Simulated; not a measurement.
# Ca2S2, a composed functional: a self-consistent calculation at fixed positions

Program: an electronic-structure code (development build), plane waves with its own PAW datasets. The cell is strained, with displaced atoms. It was generated, and needn't be a real material.

## Input

Lengths are in Å, energies in eV and positions fractional. Keys for the starting density, mixing and convergence are left out.

```yaml
crystal:
  lattice:
    - [-2.663666, 5.532444, 2.788247]
    - [2.685388, -0.014066, 2.838101]
    - [2.714557, 2.813285, -0.043236]
  atoms:
    - { symbol: Ca, position: [0.008472, 0.006721, 0.000123] }
    - { symbol: Ca, position: [0.486777, 0.50836, 0.008675] }
    - { symbol: S, position: [0.246566, 0.740586, 0.508093] }
    - { symbol: S, position: [0.765626, 0.22629, 0.52995] }
kpoints:
  mp_grid: { grid: [2, 3, 4], shift: [0, 0, 0] }
magnetization:
  spin_polarized: false
scf:
  occupations: { method: fermi_dirac }
hamiltonian:
  pseudopotentials: { kind: paw }
  xc:
    exchange: hjs_pbesol
    correlation: pbesol
    exx: { coeff: 0.318, omega: 0.197 }
basis:
  ecutwfc: 420
```

## Result

The hybrid ran on the mesh above. Its free energy and density were then corrected to a 3×5×6 mesh, by adding the change that a PBEsol run showed between the two meshes.

- Free energy: -5400.0602 eV per cell, -1350.0151 eV per atom (its zero depends on the PAW datasets)
- Valence electrons: 32
- k-points at the start of the run: 14
- Spin: not polarised

Electrons near each atom are the smooth valence density's integral over a sphere (radii in Å: Ca 1.40, S 1.32). The spheres may overlap, only waves up to 11 Å⁻¹ are summed, and the values aren't ionic charges.

| Atom | Electrons |
|---|---|
| Ca 1 | 8.56 |
| Ca 2 | 8.49 |
| S 3 | 5.51 |
| S 4 | 5.44 |

Long-wave Fourier components of the smooth valence density, as its integral over the cell times exp(-iG·r), in electrons:

| h k l | d, Å | Re | Im |
|---|---|---|---|
| 1 0 0 | 6.343 | 0.66 | -1.12 |
| 0 1 0 | 3.421 | 0.32 | 0.11 |
| 1 0 1 | 3.400 | -0.84 | -0.36 |
| 0 1 1 | 3.276 | 0.20 | 0.37 |
| 0 0 1 | 3.254 | 5.79 | 0.42 |
| 1 -1 0 | 3.207 | 5.81 | 1.61 |
| 1 1 1 | 3.189 | 5.78 | -0.39 |
| 2 0 0 | 3.172 | 5.73 | 0.81 |
| 1 1 0 | 2.847 | 15.7 | -0.02 |
| 2 0 1 | 2.792 | 15.1 | -0.90 |
| 1 -1 -1 | 2.694 | 14.4 | 0.79 |
| 1 0 -1 | 2.564 | 0.09 | -0.91 |
| 2 1 1 | 2.555 | -0.58 | -0.95 |
| 2 -1 0 | 2.510 | -0.47 | -1.22 |

This state isn't known to be the ground state.
